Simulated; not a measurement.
# ONa3S, a composed functional: a self-consistent calculation at fixed positions

Program: an electronic-structure code (development build), plane waves with its own PAW datasets. The cell is a crystal's, with a point defect. It was generated, and needn't be a real material.

## Input

Lengths are in Å, energies in eV and positions fractional. Keys for the starting density, mixing and convergence are left out.

```yaml
crystal:
  lattice:
    - [4.530171, 0.023347, 0.077392]
    - [0.023347, 4.436106, -0.005651]
    - [0.077392, -0.005651, 4.422884]
  atoms:
    - { symbol: O, position: [0.988202, 0.017521, 0.978347] }
    - { symbol: Na, position: [0.510469, 0.512203, 0.500039] }
    - { symbol: S, position: [0.492151, 0.99167, 0.025266] }
    - { symbol: Na, position: [0.000621, 0.51373, 0.014188] }
    - { symbol: Na, position: [0.997437, 0.996745, 0.474879] }
kpoints:
  mp_grid: { grid: [3, 3, 3], shift: [0, 0, 0] }
magnetization:
  spin_polarized: false
scf:
  occupations: { method: fermi_dirac }
hamiltonian:
  pseudopotentials: { kind: paw }
  xc: { exchange: pbesol, correlation: pbesol, exx: { coeff: 0.164 } }
basis:
  ecutwfc: 420
```

## Result

The hybrid ran on the mesh above. Its free energy and density were then corrected to a 4×4×4 mesh, by adding the change that a PBEsol run showed between the two meshes.

- Free energy: -5884.9782 eV per cell, -1176.9956 eV per atom (its zero depends on the PAW datasets)
- Valence electrons: 39
- k-points at the start of the run: 14
- Spin: not polarised

Electrons near each atom are the smooth valence density's integral over a sphere (radii in Å: O 0.95, Na 1.40, S 1.32). The spheres may overlap, only waves up to 11 Å⁻¹ are summed, and the values aren't ionic charges.

| Atom | Electrons |
|---|---|
| O 1 | 5.54 |
| Na 2 | 8.24 |
| S 3 | 5.12 |
| Na 4 | 8.48 |
| Na 5 | 8.49 |

Long-wave Fourier components of the smooth valence density, as its integral over the cell times exp(-iG·r), in electrons:

| h k l | d, Å | Re | Im |
|---|---|---|---|
| 1 0 0 | 4.528 | 8.75 | 0.77 |
| 0 1 0 | 4.436 | 2.17 | 1.01 |
| 0 0 1 | 4.421 | 2.10 | -1.79 |
| 1 0 1 | 3.219 | 8.63 | -0.92 |
| 1 1 0 | 3.185 | 8.62 | -0.60 |
| 1 -1 0 | 3.152 | 8.60 | 0.37 |
| 0 1 -1 | 3.136 | 0.29 | -0.16 |
| 0 1 1 | 3.127 | 0.61 | -0.70 |
| 1 0 -1 | 3.110 | 8.74 | 0.18 |
| 1 1 1 | 2.612 | -16.4 | 1.31 |
| 1 -1 1 | 2.599 | -16.7 | 0.59 |
| 1 1 -1 | 2.558 | -16.3 | 0.49 |
| 1 -1 -1 | 2.535 | -16.2 | -0.21 |
| 2 0 0 | 2.264 | 22.5 | 0.07 |

This state isn't known to be the ground state.
